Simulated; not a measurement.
# Ni2O2, PBE +U: a self-consistent calculation at fixed positions

Program: an electronic-structure code (development build), plane waves with its own PAW datasets. The cell is a known structure type with other elements put in, at an estimated volume. It was generated, and needn't be a real material.

## Input

Lengths are in Å, energies in eV and positions fractional. Keys for the starting density, mixing and convergence are left out.

```yaml
crystal:
  lattice:
    - [4.245586, 2.122793, 2.122793]
    - [2.122793, 4.245586, 2.122793]
    - [2.122793, 2.122793, 4.245586]
  atoms:
    - { symbol: Ni, position: [0.0, 0.0, 0.0], spin: 2.0 }
    - { symbol: Ni, position: [0.5, 0.5, 0.5], spin: -2.0 }
    - { symbol: O, position: [0.25, 0.25, 0.25] }
    - { symbol: O, position: [0.75, 0.75, 0.75] }
kpoints:
  mp_grid: { grid: [7, 7, 7], shift: [0.0, 0.0, 0.0] }
magnetization:
  spin_polarized: true
scf:
  occupations: { method: fermi_dirac }
hamiltonian:
  pseudopotentials: { kind: paw }
  xc: pbe
  hubbard:
    projectors: all-electron-ortho-atomic
    sites: [{ species: Ni, l: d, u_eff: 2.92 }]
basis:
  ecutwfc: 420
```

## Result

- Free energy: -12810.6337 eV per cell, -3202.6584 eV per atom (its zero depends on the PAW datasets)
- Energy extrapolated to zero smearing: -12810.6337 eV per cell
- Valence electrons: 48
- k-points at the start of the run: 44
- Spin: collinear
- Total spin moment of the cell: about 0.0 μB

Electrons near each atom are the smooth valence density's integral over a sphere (radii in Å: Ni 1.38, O 0.95). The spheres may overlap, only waves up to 11 Å⁻¹ are summed, and the values aren't ionic charges. The spin moments are the program's own, from other spheres that don't overlap.

| Atom | Electrons | Spin moment, μB |
|---|---|---|
| Ni 1 | 17.44 | 1.57 |
| Ni 2 | 17.44 | -1.57 |
| O 3 | 5.66 | 0.00 |
| O 4 | 5.66 | 0.00 |

Long-wave Fourier components of the smooth valence density, as its integral over the cell times exp(-iG·r), in electrons:

| h k l | d, Å | Re | Im |
|---|---|---|---|
| 0 1 1 | 2.451 | 16.6 | 0.00 |
| 1 0 1 | 2.451 | 16.6 | 0.00 |
| 2 2 2 | 2.451 | 16.6 | 0.00 |
| 1 1 0 | 2.451 | 16.6 | 0.00 |
| 1 1 2 | 2.123 | 28.4 | 0.00 |
| 1 2 1 | 2.123 | 28.4 | 0.00 |
| 2 1 1 | 2.123 | 28.4 | 0.00 |
| 2 3 3 | 1.501 | 19.3 | 0.00 |
| 0 1 -1 | 1.501 | 19.3 | 0.00 |
| 1 0 -1 | 1.501 | 19.3 | 0.00 |
| 1 -1 0 | 1.501 | 19.3 | 0.00 |
| 3 2 3 | 1.501 | 19.3 | 0.00 |
| 3 3 2 | 1.501 | 19.3 | 0.00 |
| 1 2 3 | 1.280 | 10.2 | 0.00 |

This state isn't known to be the ground state.
